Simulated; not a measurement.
# Ag2S2Bi, a composed functional: a self-consistent calculation at fixed positions

Program: an electronic-structure code (development build), plane waves with its own PAW datasets. The cell is a known structure type with other elements put in, then strained and with its atoms displaced. It was generated, and needn't be a real material.

## Input

Lengths are in Å, energies in eV and positions fractional. Keys for the starting density, mixing and convergence are left out.

```yaml
crystal:
  lattice:
    - [4.222708, 0.002444, -0.001161]
    - [-2.109237, 3.656227, 0.000722]
    - [-0.001937, 0.000273, 7.053866]
  atoms:
    - { symbol: Ag, position: [0.415341, 0.678634, 0.284321] }
    - { symbol: Ag, position: [0.652664, 0.350759, 0.776751] }
    - { symbol: S, position: [0.397177, 0.646134, 0.693241] }
    - { symbol: S, position: [0.683268, 0.327604, 0.365267] }
    - { symbol: Bi, position: [0.908845, 0.948558, 0.989348] }
kpoints:
  mp_grid: { grid: [5, 5, 3], shift: [0.5, 0.5, 0.5] }
magnetization:
  spin_polarized: false
scf:
  occupations: { method: gaussian, width: 0.2825 }
  lower_state_search: "off"
hamiltonian:
  pseudopotentials: { kind: paw }
  xc: { exchange: { pbe: 0.72, rpw86: 0.28 }, correlation: pbe }
basis:
  ecutwfc: 420
```

## Result

- Free energy: -29437.7945 eV per cell, -5887.5589 eV per atom (its zero depends on the PAW datasets)
- Energy extrapolated to zero smearing: -29437.7533 eV per cell
- Valence electrons: 65
- k-points at the start of the run: 38
- Spin: not polarised

Electrons near each atom are the smooth valence density's integral over a sphere (radii in Å: Ag 1.40, S 1.32, Bi 1.40). The spheres may overlap, only waves up to 11 Å⁻¹ are summed, and the values aren't ionic charges.

| Atom | Electrons |
|---|---|
| Ag 1 | 18.16 |
| Ag 2 | 18.42 |
| S 3 | 5.49 |
| S 4 | 5.28 |
| Bi 5 | 12.78 |

Long-wave Fourier components of the smooth valence density, as its integral over the cell times exp(-iG·r), in electrons:

| h k l | d, Å | Re | Im |
|---|---|---|---|
| 0 0 1 | 7.054 | 6.91 | 1.94 |
| 1 0 0 | 3.659 | -16.7 | 10.6 |
| 0 1 0 | 3.657 | -9.39 | 4.03 |
| 1 -1 0 | 3.655 | 1.25 | 3.73 |
| 0 0 2 | 3.527 | -19.6 | 12.8 |
| 1 0 -1 | 3.249 | 23.7 | 3.83 |
| 1 0 1 | 3.247 | -3.98 | 9.54 |
| 0 1 1 | 3.247 | 27.3 | -3.00 |
| 0 1 -1 | 3.247 | -8.46 | 1.49 |
| 1 -1 -1 | 3.246 | -11.8 | -1.16 |
| 1 -1 1 | 3.245 | 29.5 | -3.50 |
| 1 0 -2 | 2.540 | 24.6 | 5.72 |
| 0 1 2 | 2.539 | 18.6 | -3.05 |
| 1 0 2 | 2.539 | 17.7 | -4.37 |

This state isn't known to be the ground state.
